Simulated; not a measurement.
# Na6Al2P4, PBE: a self-consistent calculation at fixed positions

Program: an electronic-structure code (development build), plane waves with its own PAW datasets. The cell is strained, with displaced atoms. It was generated, and needn't be a real material.

## Input

Lengths are in Å, energies in eV and positions fractional. Keys for the starting density, mixing and convergence are left out.

```yaml
crystal:
  lattice:
    - [0.049372, -0.027489, 6.350472]
    - [6.688423, -0.305871, 0.055026]
    - [3.021603, 6.282974, -3.177564]
  atoms:
    - { symbol: Na, position: [0.255724, 0.501, 0.000276] }
    - { symbol: Na, position: [0.754684, 0.487398, 0.016328] }
    - { symbol: Al, position: [0.234502, 0.009076, 0.991664] }
    - { symbol: Al, position: [0.752323, 0.017829, 0.98918] }
    - { symbol: P, position: [0.111201, 0.086175, 0.200588] }
    - { symbol: P, position: [0.905154, 0.918295, 0.79853] }
    - { symbol: P, position: [0.391045, 0.287793, 0.804086] }
    - { symbol: P, position: [0.600024, 0.687005, 0.205588] }
    - { symbol: Na, position: [0.310555, 0.017703, 0.615943] }
    - { symbol: Na, position: [0.680719, 0.008897, 0.399858] }
    - { symbol: Na, position: [0.186431, 0.637603, 0.380757] }
    - { symbol: Na, position: [0.820465, 0.388146, 0.613093] }
kpoints:
  mp_grid: { grid: [3, 3, 3], shift: [0.5, 0.0, 0.5] }
magnetization:
  spin_polarized: false
scf:
  occupations: { method: fermi_dirac }
  lower_state_search: "off"
hamiltonian:
  pseudopotentials: { kind: paw }
  xc: pbe
basis:
  ecutwfc: 420
```

## Result

- Free energy: -13021.6295 eV per cell, -1085.1358 eV per atom (its zero depends on the PAW datasets)
- Energy extrapolated to zero smearing: -13021.6294 eV per cell
- Valence electrons: 80
- k-points at the start of the run: 14
- Spin: not polarised

Electrons near each atom are the smooth valence density's integral over a sphere (radii in Å: Na 1.40, Al 1.40, P 1.39). The spheres may overlap, only waves up to 11 Å⁻¹ are summed, and the values aren't ionic charges.

| Atom | Electrons |
|---|---|
| Na 1 | 8.36 |
| Na 2 | 8.34 |
| Al 3 | 2.43 |
| Al 4 | 2.25 |
| P 5 | 4.67 |
| P 6 | 4.68 |
| P 7 | 4.57 |
| P 8 | 4.41 |
| Na 9 | 8.35 |
| Na 10 | 8.31 |
| Na 11 | 8.25 |
| Na 12 | 8.28 |

Long-wave Fourier components of the smooth valence density, as the integral over the cell of the density times exp(-iG·r), in electrons:

| h k l | d, Å | Re | Im |
|---|---|---|---|
| 0 0 1 | 6.402 | 0.70 | -0.34 |
| 0 1 0 | 6.149 | -2.94 | -1.63 |
| 1 0 -1 | 5.707 | -0.12 | -1.32 |
| 0 1 1 | 5.702 | -3.64 | 1.17 |
| 1 0 0 | 5.671 | 0.35 | -0.80 |
| 1 1 0 | 4.634 | 0.27 | -0.63 |
| 1 -1 -1 | 4.563 | 3.71 | -0.50 |
| 1 1 -1 | 3.884 | -4.14 | 1.88 |
| 1 -1 0 | 3.820 | -8.77 | -1.83 |
| 0 1 -1 | 3.754 | -24.6 | -1.99 |
| 1 1 1 | 3.635 | 8.56 | -1.95 |
| 1 -1 -2 | 3.619 | 6.92 | 2.69 |
| 1 0 -2 | 3.555 | -2.21 | 2.33 |
| 1 0 1 | 3.529 | 0.35 | -0.28 |

This state isn't known to be the ground state.
